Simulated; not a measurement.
# PtCs2Cl6Br, r2SCAN: a self-consistent calculation at fixed positions

Program: an electronic-structure code (development build), plane waves with its own PAW datasets. The cell is a crystal's, with a point defect. It was generated, and needn't be a real material.

## Input

Lengths are in Å, energies in eV and positions fractional. Keys for the starting density, mixing and convergence are left out.

```yaml
crystal:
  lattice:
    - [-0.067354, 5.244581, 5.389283]
    - [5.374921, -0.046, 5.367929]
    - [5.334126, 5.182432, -0.005206]
  atoms:
    - { symbol: Pt, position: [0.999718, 0.999479, 0.999263] }
    - { symbol: Cs, position: [0.250264, 0.241064, 0.249664] }
    - { symbol: Cs, position: [0.746864, 0.751959, 0.740884] }
    - { symbol: Cl, position: [0.763356, 0.239279, 0.244818] }
    - { symbol: Cl, position: [0.239961, 0.761279, 0.230422] }
    - { symbol: Cl, position: [0.22736, 0.770033, 0.762949] }
    - { symbol: Cl, position: [0.765295, 0.216008, 0.772822] }
    - { symbol: Cl, position: [0.222969, 0.250722, 0.767433] }
    - { symbol: Cl, position: [0.768973, 0.765298, 0.23267] }
    - { symbol: Br, position: [0.384922, 0.561698, 0.562827] }
kpoints:
  mp_grid: { grid: [3, 3, 3], shift: [0.0, 0.0, 0.0] }
magnetization:
  spin_polarized: false
scf:
  occupations: { method: fermi_dirac }
  lower_state_search: "off"
hamiltonian:
  pseudopotentials: { kind: paw }
  xc: r2scan
total_charge: 2
basis:
  ecutwfc: 500
```

## Result

- Free energy: -33218.7939 eV per cell, -3321.8794 eV per atom (its zero depends on the PAW datasets)
- Energy extrapolated to zero smearing: -33218.6381 eV per cell
- Valence electrons: 83
- k-points at the start of the run: 14
- Spin: not polarised

Electrons near each atom are the smooth valence density's integral over a sphere (radii in Å: Pt 1.40, Cs 1.40, Cl 1.28, Br 1.40). The spheres may overlap, only waves up to 11 Å⁻¹ are summed, and the values aren't ionic charges.

| Atom | Electrons |
|---|---|
| Pt 1 | 16.56 |
| Cs 2 | 6.63 |
| Cs 3 | 6.63 |
| Cl 4 | 5.97 |
| Cl 5 | 6.06 |
| Cl 6 | 6.15 |
| Cl 7 | 6.05 |
| Cl 8 | 6.04 |
| Cl 9 | 6.02 |
| Br 10 | 5.82 |

Long-wave Fourier components of the smooth valence density, as its integral over the cell times exp(-iG·r), in electrons:

| h k l | d, Å | Re | Im |
|---|---|---|---|
| 1 0 0 | 6.217 | 15.4 | -3.31 |
| 0 1 0 | 6.185 | 14.4 | 2.05 |
| 0 0 1 | 6.120 | 13.7 | 1.97 |
| 1 1 1 | 6.113 | 12.5 | 0.42 |
| 0 1 1 | 5.387 | 17.6 | -3.38 |
| 1 1 0 | 5.381 | 18.6 | 2.24 |
| 1 0 1 | 5.236 | 18.6 | 1.84 |
| 1 0 -1 | 3.817 | 14.5 | 2.47 |
| 1 2 1 | 3.798 | 15.9 | 1.40 |
| 1 -1 0 | 3.793 | 14.5 | 4.21 |
| 2 1 1 | 3.758 | 15.4 | 2.82 |
| 0 1 -1 | 3.747 | 16.3 | -0.35 |
| 1 1 2 | 3.717 | 15.7 | -0.81 |
| 1 -1 -1 | 3.264 | 11.6 | -3.34 |

This state isn't known to be the ground state.
